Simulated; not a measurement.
# CH4, r2SCAN50: a self-consistent calculation at fixed positions

Program: an electronic-structure code (development build), plane waves with its own PAW datasets. The system is an isolated atom, molecule or cluster in a periodic box.

## Input

Lengths are in Å, energies in eV and positions fractional. Keys for the starting density, mixing and convergence are left out.

```yaml
crystal:
  lattice:
    - [12.415569, 0.0, 0.0]
    - [0.0, 12.14427, 0.0]
    - [0.0, 0.0, 12.461693]
  atoms:
    - { symbol: C, position: [0.492030616, 0.502567737, 0.50042803] }
    - { symbol: H, position: [0.49717261, 0.556478011, 0.567775339] }
    - { symbol: H, position: [0.433830381, 0.443521989, 0.509440414] }
    - { symbol: H, position: [0.471866306, 0.55582435, 0.432224661] }
    - { symbol: H, position: [0.566169619, 0.471603298, 0.490446042] }
kpoints:
  mp_grid: { grid: [1, 1, 1], shift: [0, 0, 0] }
magnetization:
  spin_polarized: false
scf:
  occupations: { method: fermi_dirac }
hamiltonian:
  pseudopotentials: { kind: paw }
  xc: r2scan50
basis:
  ecutwfc: 500
```

## Result

- Free energy: -316.3304 eV per cell, -63.2661 eV per atom (its zero depends on the PAW datasets)
- Valence electrons: 8
- k-points at the start of the run: 1
- Spin: not polarised

Electrons near each atom are the smooth valence density's integral over a sphere (radii in Å: C 1.06, H 0.66). The spheres may overlap, only waves up to 11 Å⁻¹ are summed, and the values aren't ionic charges.

| Atom | Electrons |
|---|---|
| C 1 | 4.81 |
| H 2 | 0.91 |
| H 3 | 0.96 |
| H 4 | 0.87 |
| H 5 | 1.00 |

Long-wave Fourier components of the smooth valence density, as its integral over the cell times exp(-iG·r), in electrons:

| h k l | d, Å | Re | Im |
|---|---|---|---|
| 0 0 1 | 12.462 | -7.61 | 0.01 |
| 1 0 0 | 12.416 | -7.60 | -0.39 |
| 0 1 0 | 12.144 | -7.58 | 0.22 |
| 1 0 1 | 8.795 | 7.22 | 0.35 |
| 1 0 -1 | 8.795 | 7.24 | 0.37 |
| 0 1 1 | 8.697 | 7.22 | -0.17 |
| 0 1 -1 | 8.697 | 7.21 | -0.16 |
| 1 1 0 | 8.682 | 7.22 | 0.10 |
| 1 -1 0 | 8.682 | 7.21 | 0.60 |
| 1 1 1 | 7.123 | -6.85 | -0.15 |
| 1 1 -1 | 7.123 | -6.87 | -0.12 |
| 1 -1 1 | 7.123 | -6.84 | -0.48 |
| 1 -1 -1 | 7.123 | -6.88 | -0.56 |
| 0 0 2 | 6.231 | 6.56 | -0.02 |

This state isn't known to be the ground state.
